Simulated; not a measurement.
# Lu2N6C3, r2SCAN: a self-consistent calculation at fixed positions

Program: an electronic-structure code (development build), plane waves with its own PAW datasets. The cell is strained, with displaced atoms. It was generated, and needn't be a real material.

## Input

Lengths are in Å, energies in eV and positions fractional. Keys for the starting density, mixing and convergence are left out.

```yaml
crystal:
  lattice:
    - [3.159776, 1.819022, 4.87028]
    - [-3.145209, 1.809114, 4.86461]
    - [-0.001297, -3.577558, 4.848732]
  atoms:
    - { symbol: Lu, position: [0.141866, 0.173471, 0.174778] }
    - { symbol: Lu, position: [0.825767, 0.839292, 0.823254] }
    - { symbol: "N", position: [0.819584, 0.396682, 0.017051] }
    - { symbol: "N", position: [0.02287, 0.802378, 0.416284] }
    - { symbol: "N", position: [0.398603, 0.997209, 0.835641] }
    - { symbol: "N", position: [0.008343, 0.585471, 0.174687] }
    - { symbol: "N", position: [0.604478, 0.177379, 0.994653] }
    - { symbol: "N", position: [0.170879, 1.4e-05, 0.58959] }
    - { symbol: C, position: [0.296054, 0.007643, 0.695696] }
    - { symbol: C, position: [0.694605, 0.313492, 0.004213] }
    - { symbol: C, position: [0.003572, 0.68433, 0.303542] }
kpoints:
  mp_grid: { grid: [4, 4, 4], shift: [0.5, 0.5, 0.0] }
magnetization:
  spin_polarized: false
scf:
  occupations: { method: fermi_dirac }
  lower_state_search: "off"
hamiltonian:
  pseudopotentials: { kind: paw }
  xc: r2scan
basis:
  ecutwfc: 500
```

## Result

- Free energy: -32559.5998 eV per cell, -2959.9636 eV per atom (its zero depends on the PAW datasets)
- Energy extrapolated to zero smearing: -32559.5998 eV per cell
- Valence electrons: 92
- k-points at the start of the run: 32
- Spin: not polarised

Electrons near each atom are the smooth valence density's integral over a sphere (radii in Å: Lu 1.40, N 1.02, C 1.06). The spheres may overlap, only waves up to 11 Å⁻¹ are summed, and the values aren't ionic charges.

| Atom | Electrons |
|---|---|
| Lu 1 | 23.06 |
| Lu 2 | 22.98 |
| N 3 | 5.67 |
| N 4 | 5.37 |
| N 5 | 5.42 |
| N 6 | 5.55 |
| N 7 | 5.42 |
| N 8 | 5.43 |
| C 9 | 5.21 |
| C 10 | 5.63 |
| C 11 | 5.31 |

Long-wave Fourier components of the smooth valence density, as the integral over the cell of the density times exp(-iG·r), in electrons:

| h k l | d, Å | Re | Im |
|---|---|---|---|
| 1 0 0 | 5.114 | 30.1 | 1.52 |
| 0 1 0 | 5.096 | 26.8 | -1.16 |
| 0 0 1 | 5.046 | 25.7 | -0.30 |
| 1 1 1 | 4.861 | -30.1 | -2.92 |
| 0 1 1 | 4.355 | -23.5 | 1.10 |
| 1 0 1 | 4.354 | -22.1 | -1.29 |
| 1 1 0 | 4.350 | -18.8 | -1.47 |
| 1 -1 0 | 3.152 | 21.5 | -14.6 |
| 1 0 -1 | 3.127 | 22.5 | 23.2 |
| 0 1 -1 | 3.118 | 23.7 | -22.4 |
| 2 1 1 | 3.038 | -15.7 | -2.62 |
| 1 2 1 | 3.030 | -13.9 | -0.70 |
| 1 1 2 | 3.010 | -11.5 | -1.56 |
| 1 -1 -1 | 2.676 | 1.39 | 0.82 |

This state isn't known to be the ground state.
